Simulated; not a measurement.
# Pd4Y3Ge4, a composed functional: a self-consistent calculation at fixed positions

Program: an electronic-structure code (development build), plane waves with its own PAW datasets. The cell is a known structure type with other elements put in, at an estimated volume. It was generated, and needn't be a real material.

## Input

Lengths are in Å, energies in eV and positions fractional. Keys for the starting density, mixing and convergence are left out.

```yaml
crystal:
  lattice:
    - [0.0, 0.0, 4.18508109]
    - [6.98734982, -3.4723423, 2.09254104]
    - [6.98734982, 3.4723423, -2.09254104]
  atoms:
    - { symbol: Pd, position: [0.6987, 0.97372, 0.37112] }
    - { symbol: Pd, position: [0.3013, 0.02628, 0.62888] }
    - { symbol: Pd, position: [0.3013, 0.37112, 0.97372] }
    - { symbol: Pd, position: [0.6987, 0.62888, 0.02628] }
    - { symbol: "Y", position: [0.5, 0.37328, 0.37328] }
    - { symbol: "Y", position: [0.5, 0.62672, 0.62672] }
    - { symbol: "Y", position: [0.0, 0.0, 0.0] }
    - { symbol: Ge, position: [0.1873, 0.3127, 0.6873] }
    - { symbol: Ge, position: [0.8127, 0.6873, 0.3127] }
    - { symbol: Ge, position: [0.0, 0.2172, 0.2172] }
    - { symbol: Ge, position: [0.0, 0.7828, 0.7828] }
kpoints:
  mp_grid: { grid: [5, 3, 3], shift: [0.5, 0.5, 0.5] }
magnetization:
  spin_polarized: false
scf:
  occupations: { method: fermi_dirac }
  lower_state_search: "off"
hamiltonian:
  pseudopotentials: { kind: paw }
  xc: { exchange: r2scan, correlation: pbesol }
basis:
  ecutwfc: 500
```

## Result

- Free energy: -56819.1501 eV per cell, -5165.3773 eV per atom (its zero depends on the PAW datasets)
- Energy extrapolated to zero smearing: -56819.0582 eV per cell
- Valence electrons: 161
- k-points at the start of the run: 16
- Spin: not polarised

Electrons near each atom are the smooth valence density's integral over a sphere (radii in Å: Pd 1.40, Y 1.40, Ge 1.40). The spheres may overlap, only waves up to 11 Å⁻¹ are summed, and the values aren't ionic charges.

| Atom | Electrons |
|---|---|
| Pd 1 | 17.54 |
| Pd 2 | 17.54 |
| Pd 3 | 17.54 |
| Pd 4 | 17.54 |
| Y 5 | 8.91 |
| Y 6 | 8.91 |
| Y 7 | 8.75 |
| Ge 8 | 13.28 |
| Ge 9 | 13.28 |
| Ge 10 | 13.23 |
| Ge 11 | 13.23 |

Long-wave Fourier components of the smooth valence density, as its integral over the cell times exp(-iG·r), in electrons:

| h k l | d, Å | Re | Im |
|---|---|---|---|
| 0 1 1 | 6.987 | -26.0 | 0.00 |
| 0 1 0 | 6.219 | 1.42 | 0.00 |
| 0 0 1 | 6.219 | 1.42 | 0.00 |
| 1 0 -1 | 4.009 | -27.5 | 0.00 |
| 1 1 0 | 4.009 | -27.5 | 0.00 |
| 0 2 1 | 3.869 | -22.1 | 0.00 |
| 0 1 2 | 3.869 | -22.1 | 0.00 |
| 1 0 0 | 3.584 | 6.45 | 0.00 |
| 1 1 -1 | 3.584 | 6.45 | 0.00 |
| 0 2 2 | 3.494 | 9.92 | 0.00 |
| 0 1 -1 | 3.472 | -17.2 | 0.00 |
| 1 -1 -1 | 3.189 | 3.83 | 0.00 |
| 1 0 -2 | 3.189 | 3.82 | 0.00 |
| 1 1 1 | 3.189 | 3.83 | 0.00 |

This state isn't known to be the ground state.
